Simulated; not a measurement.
# CrN2Cl2, r2SCAN: a self-consistent calculation at fixed positions

Program: an electronic-structure code (development build), plane waves with its own PAW datasets. The cell is a known structure type with other elements put in, at an estimated volume. It was generated, and needn't be a real material.

## Input

Lengths are in Å, energies in eV and positions fractional. Keys for the starting density, mixing and convergence are left out.

```yaml
crystal:
  lattice:
    - [3.89927728, 3.9520865, 0.0]
    - [3.89927728, -3.9520865, 0.0]
    - [0.0, 0.0, -3.77558115]
  atoms:
    - { symbol: Cr, position: [0.0, 0.0, 0.0] }
    - { symbol: "N", position: [0.25, 0.75, 0.0] }
    - { symbol: "N", position: [0.75, 0.25, 0.0] }
    - { symbol: Cl, position: [0.226, 0.226, 0.5] }
    - { symbol: Cl, position: [0.774, 0.774, 0.5] }
kpoints:
  mp_grid: { grid: [3, 3, 5], shift: [0.0, 0.0, 0.0] }
magnetization:
  spin_polarized: false
scf:
  occupations: { method: fermi_dirac, width: 0.1338 }
  lower_state_search: "off"
hamiltonian:
  pseudopotentials: { kind: paw }
  xc: r2scan
basis:
  ecutwfc: 500
```

## Result

- Free energy: -6311.6833 eV per cell, -1262.3367 eV per atom (its zero depends on the PAW datasets)
- Energy extrapolated to zero smearing: -6311.4260 eV per cell
- Valence electrons: 38
- k-points at the start of the run: 12
- Spin: not polarised

Electrons near each atom are the smooth valence density's integral over a sphere (radii in Å: Cr 1.40, N 1.02, Cl 1.28). The spheres may overlap, only waves up to 11 Å⁻¹ are summed, and the values aren't ionic charges.

| Atom | Electrons |
|---|---|
| Cr 1 | 13.24 |
| N 2 | 4.24 |
| N 3 | 4.24 |
| Cl 4 | 6.06 |
| Cl 5 | 6.06 |

Long-wave Fourier components of the smooth valence density, as its integral over the cell times exp(-iG·r), in electrons:

| h k l | d, Å | Re | Im |
|---|---|---|---|
| 0 1 0 | 5.551 | 13.6 | 0.00 |
| 1 0 0 | 5.551 | 13.6 | 0.00 |
| 1 -1 0 | 3.952 | 12.1 | 0.00 |
| 1 1 0 | 3.899 | 9.55 | 0.00 |
| 0 0 1 | 3.776 | 9.01 | 0.00 |
| 0 1 1 | 3.122 | 8.30 | 0.00 |
| 0 1 -1 | 3.122 | 8.30 | 0.00 |
| 1 0 1 | 3.122 | 8.30 | 0.00 |
| 1 0 -1 | 3.122 | 8.30 | 0.00 |
| 0 2 0 | 2.776 | -2.91 | 0.00 |
| 2 0 0 | 2.776 | -2.91 | 0.00 |
| 1 -1 1 | 2.730 | -3.10 | 0.00 |
| 1 -1 -1 | 2.730 | -3.10 | 0.00 |
| 1 1 1 | 2.712 | 20.2 | 0.00 |

This state isn't known to be the ground state.
